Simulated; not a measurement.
# TlPPd2Si2Pr, a composed functional: a self-consistent calculation at fixed positions

Program: an electronic-structure code (development build), plane waves with its own PAW datasets. The cell is a stack of two films. It was generated, and needn't be a real material.

## Input

Lengths are in Å, energies in eV and positions fractional. Keys for the starting density, mixing and convergence are left out.

```yaml
crystal:
  lattice:
    - [4.28152, -0.171633, 0.001274]
    - [0.171633, -4.261371, 0.004395]
    - [0.003069, -0.010591, 10.411884]
  atoms:
    - { symbol: Tl, position: [0.177048, 0.820814, 0.107318] }
    - { symbol: P, position: [0.665188, 0.361751, 0.317498] }
    - { symbol: Pd, position: [0.467896, 0.60458, 0.766115] }
    - { symbol: Pd, position: [0.94792, 0.092378, 0.771369] }
    - { symbol: Si, position: [0.448517, 0.070404, 0.655812] }
    - { symbol: Si, position: [0.91763, 0.580646, 0.893379] }
    - { symbol: Pr, position: [0.94342, 0.613136, 0.535043] }
kpoints:
  mp_grid: { grid: [4, 4, 2], shift: [0.0, 0.0, 0.0] }
magnetization:
  spin_polarized: false
scf:
  occupations: { method: fermi_dirac }
  lower_state_search: "off"
hamiltonian:
  pseudopotentials: { kind: paw }
  xc: { exchange: rpbe, correlation: pbe }
basis:
  ecutwfc: 420
```

## Result

- Free energy: -34401.9637 eV per cell, -4914.5662 eV per atom (its zero depends on the PAW datasets)
- Energy extrapolated to zero smearing: -34401.6894 eV per cell
- Valence electrons: 75
- k-points at the start of the run: 20
- Spin: not polarised

Electrons near each atom are the smooth valence density's integral over a sphere (radii in Å: Tl 1.40, P 1.39, Pd 1.40, Si 1.40, Pr 1.40). The spheres may overlap, only waves up to 11 Å⁻¹ are summed, and the values aren't ionic charges.

| Atom | Electrons |
|---|---|
| Tl 1 | 11.15 |
| P 2 | 4.04 |
| Pd 3 | 17.52 |
| Pd 4 | 17.46 |
| Si 5 | 3.56 |
| Si 6 | 3.34 |
| Pr 7 | 10.35 |

Long-wave Fourier components of the smooth valence density, as its integral over the cell times exp(-iG·r), in electrons:

| h k l | d, Å | Re | Im |
|---|---|---|---|
| 0 0 1 | 10.412 | 0.84 | 30.3 |
| 0 0 2 | 5.206 | -22.1 | -3.94 |
| 1 0 0 | 4.271 | 9.42 | -0.58 |
| 0 1 0 | 4.251 | -3.47 | 12.2 |
| 1 0 1 | 3.952 | -5.66 | -8.93 |
| 1 0 -1 | 3.951 | 4.35 | -7.90 |
| 0 1 1 | 3.938 | 8.62 | 2.24 |
| 0 1 -1 | 3.933 | 6.50 | 4.16 |
| 0 0 3 | 3.471 | -14.4 | -24.7 |
| 1 0 2 | 3.303 | -0.63 | -5.42 |
| 1 0 -2 | 3.301 | 16.8 | 1.87 |
| 0 1 2 | 3.296 | 4.98 | 2.04 |
| 0 1 -2 | 3.289 | -12.6 | 9.36 |
| 1 1 0 | 3.142 | 23.6 | -6.51 |

This state isn't known to be the ground state.
